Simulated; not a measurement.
# As2CaZn2, a composed functional: a self-consistent calculation at fixed positions

Program: an electronic-structure code (development build), plane waves with its own PAW datasets. The cell is a known structure type with other elements put in, at an estimated volume, with no exact symmetry. It was generated, and needn't be a real material.

## Input

Lengths are in Å, energies in eV and positions fractional. Keys for the starting density, mixing and convergence are left out.

```yaml
crystal:
  lattice:
    - [4.21950665, 0.013416, -0.01838104]
    - [-2.09813477, 3.72501544, -0.09061981]
    - [-0.03095861, -0.19411584, 6.93288068]
  atoms:
    - { symbol: As, position: [0.321969, 0.646643, 0.251685] }
    - { symbol: As, position: [0.673291, 0.341227, 0.739019] }
    - { symbol: Ca, position: [0.004004, 0.004286, 0.99453] }
    - { symbol: Zn, position: [0.312028, 0.640819, 0.632465] }
    - { symbol: Zn, position: [0.671351, 0.346529, 0.380743] }
kpoints:
  mp_grid: { grid: [5, 5, 3], shift: [0.5, 0.0, 0.0] }
magnetization:
  spin_polarized: false
scf:
  occupations: { method: fermi_dirac }
  lower_state_search: "off"
hamiltonian:
  pseudopotentials: { kind: paw }
  xc: { exchange: r2scan, correlation: pbe }
basis:
  ecutwfc: 500
```

## Result

- Free energy: -18203.9784 eV per cell, -3640.7957 eV per atom (its zero depends on the PAW datasets)
- Energy extrapolated to zero smearing: -18203.9784 eV per cell
- Valence electrons: 64
- k-points at the start of the run: 38
- Spin: not polarised

Electrons near each atom are the smooth valence density's integral over a sphere (radii in Å: As 1.40, Ca 1.40, Zn 1.40). The spheres may overlap, only waves up to 11 Å⁻¹ are summed, and the values aren't ionic charges.

| Atom | Electrons |
|---|---|
| As 1 | 14.24 |
| As 2 | 14.31 |
| Ca 3 | 8.37 |
| Zn 4 | 11.20 |
| Zn 5 | 11.20 |

Long-wave Fourier components of the smooth valence density, as its integral over the cell times exp(-iG·r), in electrons:

| h k l | d, Å | Re | Im |
|---|---|---|---|
| 0 0 1 | 6.925 | -8.00 | 0.87 |
| 0 1 0 | 3.727 | -17.9 | -1.13 |
| 1 0 0 | 3.681 | -11.7 | -0.73 |
| 1 -1 0 | 3.663 | -12.9 | 0.16 |
| 0 0 2 | 3.462 | -16.0 | -0.83 |
| 0 1 -1 | 3.360 | 6.35 | 0.91 |
| 1 0 -1 | 3.298 | 19.5 | -1.21 |
| 1 -1 1 | 3.264 | 19.8 | 0.49 |
| 1 -1 -1 | 3.212 | 4.30 | 1.68 |
| 0 1 1 | 3.210 | 21.0 | 1.24 |
| 1 0 1 | 3.205 | 3.83 | -0.60 |
| 0 1 -2 | 2.609 | 4.34 | -2.22 |
| 1 0 -2 | 2.567 | 25.5 | 1.12 |
| 1 -1 2 | 2.541 | 25.5 | -0.35 |

This state isn't known to be the ground state.
